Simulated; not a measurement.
# NaZn4As3, PBE: a self-consistent calculation at fixed positions

Program: an electronic-structure code (development build), plane waves with its own PAW datasets. The cell is strained, with displaced atoms. It was generated, and needn't be a real material.

## Input

Lengths are in Å, energies in eV and positions fractional. Keys for the starting density, mixing and convergence are left out.

```yaml
crystal:
  lattice:
    - [2.069329, 3.456043, 0.059692]
    - [-2.177583, 3.518543, -0.09234]
    - [0.435485, -2.374381, 11.203316]
  atoms:
    - { symbol: Na, position: [0.551322, 0.430855, 0.520109], spin: 0.125 }
    - { symbol: Zn, position: [0.110684, 0.103053, 0.292992], spin: 0.125 }
    - { symbol: Zn, position: [0.949355, 0.904089, 0.72227], spin: 0.125 }
    - { symbol: Zn, position: [0.274178, 0.231167, 0.918563], spin: 0.125 }
    - { symbol: Zn, position: [0.651515, 0.725066, 0.097799], spin: 0.125 }
    - { symbol: As, position: [0.289415, 0.196625, 0.692886], spin: 0.125 }
    - { symbol: As, position: [0.766214, 0.776076, 0.332252], spin: 0.125 }
    - { symbol: As, position: [0.900622, 0.040713, 0.98234], spin: 0.125 }
kpoints:
  mp_grid: { grid: [5, 5, 2], shift: [0.0, 0.5, 0.5] }
magnetization:
  spin_polarized: true
scf:
  occupations: { method: fermi_dirac, width: 0.089 }
hamiltonian:
  pseudopotentials: { kind: paw }
  xc: pbe
basis:
  ecutwfc: 420
total_charge: 1.0
```

## Result

- Free energy: -29339.7625 eV per cell, -3667.4703 eV per atom (its zero depends on the PAW datasets)
- Energy extrapolated to zero smearing: -29339.7233 eV per cell
- Valence electrons: 101
- k-points at the start of the run: 25
- Spin: collinear, with every site's spin moment under 0.01 μB

Electrons near each atom are the smooth valence density's integral over a sphere (radii in Å: Na 1.40, Zn 1.40, As 1.40). The spheres may overlap, only waves up to 11 Å⁻¹ are summed, and the values aren't ionic charges.

| Atom | Electrons |
|---|---|
| Na 1 | 8.23 |
| Zn 2 | 11.25 |
| Zn 3 | 11.36 |
| Zn 4 | 11.41 |
| Zn 5 | 11.01 |
| As 6 | 14.15 |
| As 7 | 14.06 |
| As 8 | 14.16 |

Long-wave Fourier components of the smooth valence density, as its integral over the cell times exp(-iG·r), in electrons:

| h k l | d, Å | Re | Im |
|---|---|---|---|
| 0 0 1 | 11.171 | 8.00 | 2.91 |
| 0 0 2 | 5.585 | -6.17 | 4.46 |
| 0 0 3 | 3.724 | 34.8 | -0.09 |
| 0 1 -1 | 3.635 | -8.06 | -5.62 |
| 0 1 0 | 3.622 | 24.5 | -5.80 |
| 1 0 0 | 3.575 | 9.72 | 4.48 |
| 1 1 -1 | 3.470 | 14.2 | -5.42 |
| 1 0 -1 | 3.456 | -11.7 | 1.04 |
| 1 1 0 | 3.408 | -12.1 | -0.97 |
| 1 0 1 | 3.356 | 25.4 | 2.54 |
| 0 1 -2 | 3.312 | -16.6 | -11.4 |
| 0 1 1 | 3.283 | 29.4 | 2.39 |
| 1 1 -2 | 3.227 | 18.9 | 6.30 |
| 1 1 1 | 3.083 | -18.0 | 1.83 |

This state isn't known to be the ground state.
